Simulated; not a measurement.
# GaAs, r2SCAN: a self-consistent calculation at fixed positions

Program: an electronic-structure code (development build), plane waves with its own PAW datasets. The cell is a known structure type with other elements put in, at an estimated volume. It was generated, and needn't be a real material.

## Input

Lengths are in Å, energies in eV and positions fractional. Keys for the starting density, mixing and convergence are left out.

```yaml
crystal:
  lattice:
    - [0.0, 2.82788, 2.82788]
    - [2.82788, 0.0, 2.82788]
    - [2.82788, 2.82788, 0.0]
  atoms:
    - { symbol: Ga, position: [0.0, 0.0, 0.0] }
    - { symbol: As, position: [0.25, 0.25, 0.25] }
kpoints:
  mp_grid: { grid: [6, 6, 6], shift: [0.0, 0.0, 0.0] }
magnetization:
  spin_polarized: false
scf:
  occupations: { method: gaussian, width: 0.1785 }
  lower_state_search: "off"
hamiltonian:
  pseudopotentials: { kind: paw }
  xc: r2scan
basis:
  ecutwfc: 500
```

## Result

- Free energy: -8655.7371 eV per cell, -4327.8686 eV per atom (its zero depends on the PAW datasets)
- Energy extrapolated to zero smearing: -8655.7371 eV per cell
- Valence electrons: 28
- k-points at the start of the run: 16
- Spin: not polarised

Electrons near each atom are the smooth valence density's integral over a sphere (radii in Å: Ga 1.40, As 1.40). The spheres may overlap, only waves up to 11 Å⁻¹ are summed, and the values aren't ionic charges.

| Atom | Electrons |
|---|---|
| Ga 1 | 12.09 |
| As 2 | 14.26 |

Long-wave Fourier components of the smooth valence density, as its integral over the cell times exp(-iG·r), in electrons:

| h k l | d, Å | Re | Im |
|---|---|---|---|
| 0 0 1 | 3.265 | 9.48 | -10.7 |
| 0 1 0 | 3.265 | 9.48 | -10.7 |
| 1 0 0 | 3.265 | 9.48 | -10.7 |
| 1 1 1 | 3.265 | 9.48 | 10.7 |
| 0 1 1 | 2.828 | -0.91 | 0.00 |
| 1 0 1 | 2.828 | -0.91 | 0.00 |
| 1 1 0 | 2.828 | -0.91 | 0.00 |
| 0 1 -1 | 2.000 | 14.1 | 0.00 |
| 1 0 -1 | 2.000 | 14.1 | 0.00 |
| 1 1 2 | 2.000 | 14.1 | 0.00 |
| 1 2 1 | 2.000 | 14.1 | 0.00 |
| 1 -1 0 | 2.000 | 14.1 | 0.00 |
| 2 1 1 | 2.000 | 14.1 | 0.00 |
| 0 1 2 | 1.705 | 6.03 | 5.92 |

This state isn't known to be the ground state.
